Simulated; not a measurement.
# LaIrAl4Si2, r2SCAN: a self-consistent calculation at fixed positions

Program: an electronic-structure code (development build), plane waves with its own PAW datasets. The cell is a known structure type with other elements put in, then strained and with its atoms displaced. It was generated, and needn't be a real material.

## Input

Lengths are in Å, energies in eV and positions fractional. Keys for the starting density, mixing and convergence are left out.

```yaml
crystal:
  lattice:
    - [4.100938, 0.028233, -0.117324]
    - [0.028233, 4.189303, 0.023244]
    - [-0.231318, 0.045829, 8.239107]
  atoms:
    - { symbol: La, position: [0.985132, 0.950725, 0.496617] }
    - { symbol: Ir, position: [0.993561, 0.996543, 0.998726] }
    - { symbol: Al, position: [0.997843, 0.4473, 0.164857] }
    - { symbol: Al, position: [0.479623, 0.002002, 0.165148] }
    - { symbol: Al, position: [0.002193, 0.477501, 0.852791] }
    - { symbol: Al, position: [0.520001, 0.00805, 0.865261] }
    - { symbol: Si, position: [0.509856, 0.439106, 0.36264] }
    - { symbol: Si, position: [0.521015, 0.430775, 0.652161] }
kpoints:
  mp_grid: { grid: [5, 4, 3], shift: [0.0, 0.5, 0.5] }
magnetization:
  spin_polarized: false
scf:
  occupations: { method: fermi_dirac, width: 0.0435 }
  lower_state_search: "off"
hamiltonian:
  pseudopotentials: { kind: paw }
  xc: r2scan
basis:
  ecutwfc: 500
```

## Result

- Free energy: -21657.2483 eV per cell, -2707.1560 eV per atom (its zero depends on the PAW datasets)
- Energy extrapolated to zero smearing: -21657.2415 eV per cell
- Valence electrons: 48
- k-points at the start of the run: 30
- Spin: not polarised

Electrons near each atom are the smooth valence density's integral over a sphere (radii in Å: La 1.40, Ir 1.40, Al 1.40, Si 1.40). The spheres may overlap, only waves up to 11 Å⁻¹ are summed, and the values aren't ionic charges.

| Atom | Electrons |
|---|---|
| La 1 | 8.25 |
| Ir 2 | 16.73 |
| Al 3 | 2.46 |
| Al 4 | 2.52 |
| Al 5 | 2.52 |
| Al 6 | 2.78 |
| Si 7 | 3.59 |
| Si 8 | 3.53 |

Long-wave Fourier components of the smooth valence density, as its integral over the cell times exp(-iG·r), in electrons:

| h k l | d, Å | Re | Im |
|---|---|---|---|
| 0 0 1 | 8.229 | 7.81 | -0.29 |
| 0 1 0 | 4.189 | 15.1 | -0.26 |
| 0 0 2 | 4.114 | 16.2 | 0.83 |
| 1 0 0 | 4.096 | 14.8 | 1.53 |
| 1 0 -1 | 3.753 | 9.14 | -0.18 |
| 0 1 1 | 3.751 | 9.04 | -1.03 |
| 0 1 -1 | 3.715 | 8.99 | -0.68 |
| 1 0 1 | 3.586 | 8.29 | -0.26 |
| 1 0 -2 | 2.989 | 14.5 | 0.46 |
| 0 1 2 | 2.953 | 14.0 | 1.98 |
| 1 1 0 | 2.949 | 13.5 | 2.58 |
| 0 1 -2 | 2.918 | 14.0 | 1.41 |
| 1 -1 0 | 2.908 | 13.3 | -1.40 |
| 1 0 2 | 2.824 | 13.2 | 0.97 |

This state isn't known to be the ground state.
